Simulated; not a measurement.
# SrAg2As2, a composed functional: a self-consistent calculation at fixed positions

Program: an electronic-structure code (development build), plane waves with its own PAW datasets. The cell is a known structure type with other elements put in, at an estimated volume. It was generated, and needn't be a real material.

## Input

Lengths are in Å, energies in eV and positions fractional. Keys for the starting density, mixing and convergence are left out.

```yaml
crystal:
  lattice:
    - [0.0, 4.4912, 0.0]
    - [4.4912, 0.0, 0.0]
    - [2.2456, 2.2456, -5.302202]
  atoms:
    - { symbol: Sr, position: [0.0, 0.0, 0.0] }
    - { symbol: Ag, position: [0.75, 0.25, 0.5] }
    - { symbol: Ag, position: [0.25, 0.75, 0.5] }
    - { symbol: As, position: [0.3842, 0.3842, 0.2316] }
    - { symbol: As, position: [0.6158, 0.6158, 0.7684] }
kpoints:
  mp_grid: { grid: [4, 4, 4], shift: [0.0, 0.0, 0.0] }
magnetization:
  spin_polarized: false
scf:
  occupations: { method: fermi_dirac }
  lower_state_search: "off"
hamiltonian:
  pseudopotentials: { kind: paw }
  xc: { exchange: b88, correlation: lda }
basis:
  ecutwfc: 420
```

## Result

- Free energy: -28733.6242 eV per cell, -5746.7248 eV per atom (its zero depends on the PAW datasets)
- Energy extrapolated to zero smearing: -28733.5943 eV per cell
- Valence electrons: 78
- k-points at the start of the run: 13
- Spin: not polarised

Electrons near each atom are the smooth valence density's integral over a sphere (radii in Å: Sr 1.40, Ag 1.40, As 1.40). The spheres may overlap, only waves up to 11 Å⁻¹ are summed, and the values aren't ionic charges.

| Atom | Electrons |
|---|---|
| Sr 1 | 8.02 |
| Ag 2 | 18.20 |
| Ag 3 | 18.20 |
| As 4 | 14.25 |
| As 5 | 14.25 |

Long-wave Fourier components of the smooth valence density, as its integral over the cell times exp(-iG·r), in electrons:

| h k l | d, Å | Re | Im |
|---|---|---|---|
| 0 0 1 | 5.302 | -22.6 | 0.00 |
| 0 1 0 | 4.136 | -11.6 | 0.00 |
| 0 1 1 | 4.136 | -11.6 | 0.00 |
| 1 0 0 | 4.136 | -11.6 | 0.00 |
| 1 0 1 | 4.136 | -11.6 | 0.00 |
| 1 1 1 | 3.176 | -0.56 | 0.00 |
| 1 -1 0 | 3.176 | -0.56 | 0.00 |
| 0 1 2 | 2.778 | 15.2 | 0.00 |
| 0 1 -1 | 2.778 | 15.2 | 0.00 |
| 1 0 2 | 2.778 | 15.2 | 0.00 |
| 1 0 -1 | 2.778 | 15.2 | 0.00 |
| 1 1 0 | 2.724 | 29.8 | 0.00 |
| 1 1 2 | 2.724 | 29.8 | 0.00 |
| 1 -1 1 | 2.724 | 29.8 | 0.00 |

This state isn't known to be the ground state.
